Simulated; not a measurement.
# S6P2Hg2, a composed functional: a self-consistent calculation at fixed positions

Program: an electronic-structure code (development build), plane waves with its own PAW datasets. The cell is strained, with displaced atoms. It was generated, and needn't be a real material.

## Input

Lengths are in Å, energies in eV and positions fractional. Keys for the starting density, mixing and convergence are left out.

```yaml
crystal:
  lattice:
    - [6.159101, -0.021154, 0.010776]
    - [-3.023391, 5.506908, 0.005917]
    - [-1.880508, -1.947394, 6.573965]
  atoms:
    - { symbol: S, position: [0.083754, 0.316921, 0.184415] }
    - { symbol: S, position: [0.91136, 0.635625, 0.786665] }
    - { symbol: S, position: [0.31872, 0.253768, 0.750973] }
    - { symbol: S, position: [0.690824, 0.721129, 0.27201] }
    - { symbol: S, position: [0.502442, 0.122176, 0.285472] }
    - { symbol: S, position: [0.533069, 0.86555, 0.733262] }
    - { symbol: P, position: [0.449051, 0.443589, 0.305056] }
    - { symbol: P, position: [0.522732, 0.535539, 0.651912] }
    - { symbol: Hg, position: [0.887843, 0.2611, 0.652744] }
    - { symbol: Hg, position: [0.132314, 0.757347, 0.341852] }
kpoints:
  mp_grid: { grid: [2, 2, 2], shift: [0, 0, 0] }
magnetization:
  spin_polarized: false
scf:
  occupations: { method: fermi_dirac }
hamiltonian:
  pseudopotentials: { kind: paw }
  xc: { exchange: pbe, correlation: pbe, exx: { coeff: 0.15 } }
basis:
  ecutwfc: 420
```

## Result

The hybrid ran on the mesh above. Its free energy and density were then corrected to a 4×4×3 mesh, by adding the change that a PBE run showed between the two meshes.

- Free energy: -34554.4445 eV per cell, -3455.4445 eV per atom (its zero depends on the PAW datasets)
- Valence electrons: 86
- k-points at the start of the run: 8
- Spin: not polarised

Electrons near each atom are the smooth valence density's integral over a sphere (radii in Å: S 1.32, P 1.39, Hg 1.40). The spheres may overlap, only waves up to 11 Å⁻¹ are summed, and the values aren't ionic charges.

| Atom | Electrons |
|---|---|
| S 1 | 5.59 |
| S 2 | 5.50 |
| S 3 | 5.51 |
| S 4 | 5.82 |
| S 5 | 5.34 |
| S 6 | 5.40 |
| P 7 | 6.07 |
| P 8 | 5.52 |
| Hg 9 | 18.60 |
| Hg 10 | 18.48 |

Long-wave Fourier components of the smooth valence density, as the integral over the cell of the density times exp(-iG·r), in electrons:

| h k l | d, Å | Re | Im |
|---|---|---|---|
| 0 0 1 | 6.581 | -22.7 | -0.29 |
| 1 -1 0 | 5.331 | -13.9 | 0.21 |
| 0 1 0 | 5.272 | -6.53 | -0.96 |
| 1 0 0 | 5.020 | 12.6 | -0.90 |
| 1 0 -1 | 4.953 | 11.1 | -1.66 |
| 0 1 -1 | 4.836 | -20.1 | 1.26 |
| 1 -1 -1 | 4.362 | 24.9 | 0.81 |
| 1 -1 1 | 3.953 | -4.70 | -0.07 |
| 0 1 1 | 3.643 | 19.4 | -2.14 |
| 1 0 1 | 3.434 | -20.9 | 0.72 |
| 1 0 -2 | 3.371 | -16.8 | 2.99 |
| 0 0 2 | 3.291 | -28.2 | -0.35 |
| 0 1 -2 | 3.232 | 27.4 | -3.08 |
| 1 1 -1 | 3.148 | -27.5 | 3.94 |

This state isn't known to be the ground state.
